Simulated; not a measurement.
# BrCd2, r2SCAN: a self-consistent calculation at fixed positions

Program: an electronic-structure code (development build), plane waves with its own PAW datasets. The system is an isolated atom, molecule or cluster in a periodic box.

## Input

Lengths are in Å, energies in eV and positions fractional. Keys for the starting density, mixing and convergence are left out.

```yaml
crystal:
  lattice:
    - [11.462425, 0.0, 0.0]
    - [0.0, 9.087949, 0.0]
    - [0.0, 0.0, 10.483821]
  atoms:
    - { symbol: Br, position: [0.441060318, 0.446953621, 0.612556172] }
    - { symbol: Cd, position: [0.645634144, 0.553046379, 0.534761774] }
    - { symbol: Cd, position: [0.354365856, 0.504083437, 0.387443828] }
kpoints:
  mp_grid: { grid: [1, 1, 1], shift: [0.0, 0.0, 0.0] }
magnetization:
  spin_polarized: true
scf:
  occupations: { method: fermi_dirac }
hamiltonian:
  pseudopotentials: { kind: paw }
  xc: r2scan
basis:
  ecutwfc: 500
```

## Result

- Free energy: -19327.5566 eV per cell, -6442.5189 eV per atom (its zero depends on the PAW datasets)
- Energy extrapolated to zero smearing: -19327.5315 eV per cell
- Valence electrons: 47
- k-points at the start of the run: 1
- Spin: collinear
- Total spin moment of the cell: about -1.0 μB

Electrons near each atom are the smooth valence density's integral over a sphere (radii in Å: Br 1.40, Cd 1.40). The spheres may overlap, only waves up to 11 Å⁻¹ are summed, and the values aren't ionic charges. The spin moments are the program's own, from other spheres that don't overlap.

| Atom | Electrons | Spin moment, μB |
|---|---|---|
| Br 1 | 6.10 | -0.12 |
| Cd 2 | 18.58 | -0.11 |
| Cd 3 | 18.58 | -0.12 |

Long-wave Fourier components of the smooth valence density, as its integral over the cell times exp(-iG·r), in electrons:

| h k l | d, Å | Re | Im |
|---|---|---|---|
| 1 0 0 | 11.462 | -29.7 | -2.42 |
| 0 0 1 | 10.484 | -38.3 | -4.00 |
| 0 1 0 | 9.088 | -42.9 | 4.60 |
| 1 0 1 | 7.736 | 12.8 | -0.44 |
| 1 0 -1 | 7.736 | 35.3 | -2.66 |
| 1 1 0 | 7.121 | 22.0 | 0.80 |
| 1 -1 0 | 7.121 | 32.2 | 4.95 |
| 0 1 1 | 6.867 | 35.3 | -0.26 |
| 0 1 -1 | 6.867 | 34.6 | -9.17 |
| 1 1 1 | 5.891 | -7.00 | -0.04 |
| 1 1 -1 | 5.891 | -27.3 | 6.45 |
| 1 -1 1 | 5.891 | -15.4 | -1.35 |
| 1 -1 -1 | 5.891 | -38.0 | -1.55 |
| 2 0 0 | 5.731 | -4.95 | 3.85 |

This state isn't known to be the ground state.
